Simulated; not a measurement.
# Ni2O4H2, r2SCAN: a self-consistent calculation at fixed positions

Program: an electronic-structure code (development build), plane waves with its own PAW datasets. The cell is a known structure type with other elements put in, at an estimated volume. It was generated, and needn't be a real material.

## Input

Lengths are in Å, energies in eV and positions fractional. Keys for the starting density, mixing and convergence are left out.

```yaml
crystal:
  lattice:
    - [4.82972957, 0.0, 0.0]
    - [0.0, 4.26841448, 0.0]
    - [0.0, 0.0, 2.93689382]
  atoms:
    - { symbol: Ni, position: [0.0, 0.256, 0.0], spin: 2.0 }
    - { symbol: Ni, position: [0.5, 0.744, 0.5], spin: -2.0 }
    - { symbol: O, position: [0.364, 0.469, 0.0] }
    - { symbol: O, position: [0.864, 0.531, 0.5] }
    - { symbol: O, position: [0.667, 0.003, 0.0] }
    - { symbol: O, position: [0.167, 0.997, 0.5] }
    - { symbol: H, position: [0.5275, 0.211, 0.0] }
    - { symbol: H, position: [0.0275, 0.789, 0.5] }
kpoints:
  mp_grid: { grid: [4, 4, 6], shift: [0.0, 0.0, 0.0] }
magnetization:
  spin_polarized: true
scf:
  occupations: { method: cold, width: 0.217 }
hamiltonian:
  pseudopotentials: { kind: paw }
  xc: r2scan
basis:
  ecutwfc: 500
```

## Result

- Free energy: -13994.5834 eV per cell, -1749.3229 eV per atom (its zero depends on the PAW datasets)
- Energy extrapolated to zero smearing: -13994.5849 eV per cell
- Valence electrons: 62
- k-points at the start of the run: 40
- Spin: collinear
- Total spin moment of the cell: about -2.0 μB

Electrons near each atom are the smooth valence density's integral over a sphere (radii in Å: Ni 1.38, O 0.95, H 0.66). The spheres may overlap, only waves up to 11 Å⁻¹ are summed, and the values aren't ionic charges. The spin moments are the program's own, from other spheres that don't overlap.

| Atom | Electrons | Spin moment, μB |
|---|---|---|
| Ni 1 | 18.07 | -0.99 |
| Ni 2 | 18.07 | -0.99 |
| O 3 | 5.69 | 0.02 |
| O 4 | 5.69 | 0.01 |
| O 5 | 5.80 | -0.01 |
| O 6 | 5.80 | -0.01 |
| H 7 | 0.85 | 0.00 |
| H 8 | 0.85 | 0.00 |

Long-wave Fourier components of the smooth valence density, as the integral over the cell of the density times exp(-iG·r), in electrons:

| h k l | d, Å | Re | Im |
|---|---|---|---|
| 0 1 0 | 4.268 | -0.64 | 0.00 |
| 1 1 0 | 3.198 | -1.00 | -25.2 |
| 1 -1 0 | 3.198 | 1.00 | 25.2 |
| 1 0 1 | 2.509 | 14.6 | 1.04 |
| 1 0 -1 | 2.509 | 14.6 | 1.04 |
| 0 1 1 | 2.420 | 0.00 | -26.3 |
| 0 1 -1 | 2.420 | 0.00 | -26.3 |
| 2 0 0 | 2.415 | 19.8 | 0.64 |
| 1 1 1 | 2.163 | -0.06 | 10.7 |
| 1 1 -1 | 2.163 | -0.06 | 10.7 |
| 1 -1 1 | 2.163 | -0.06 | 10.7 |
| 1 -1 -1 | 2.163 | -0.06 | 10.7 |
| 0 2 0 | 2.134 | -9.89 | 0.00 |
| 2 1 0 | 2.102 | -3.04 | -11.9 |

This state isn't known to be the ground state.
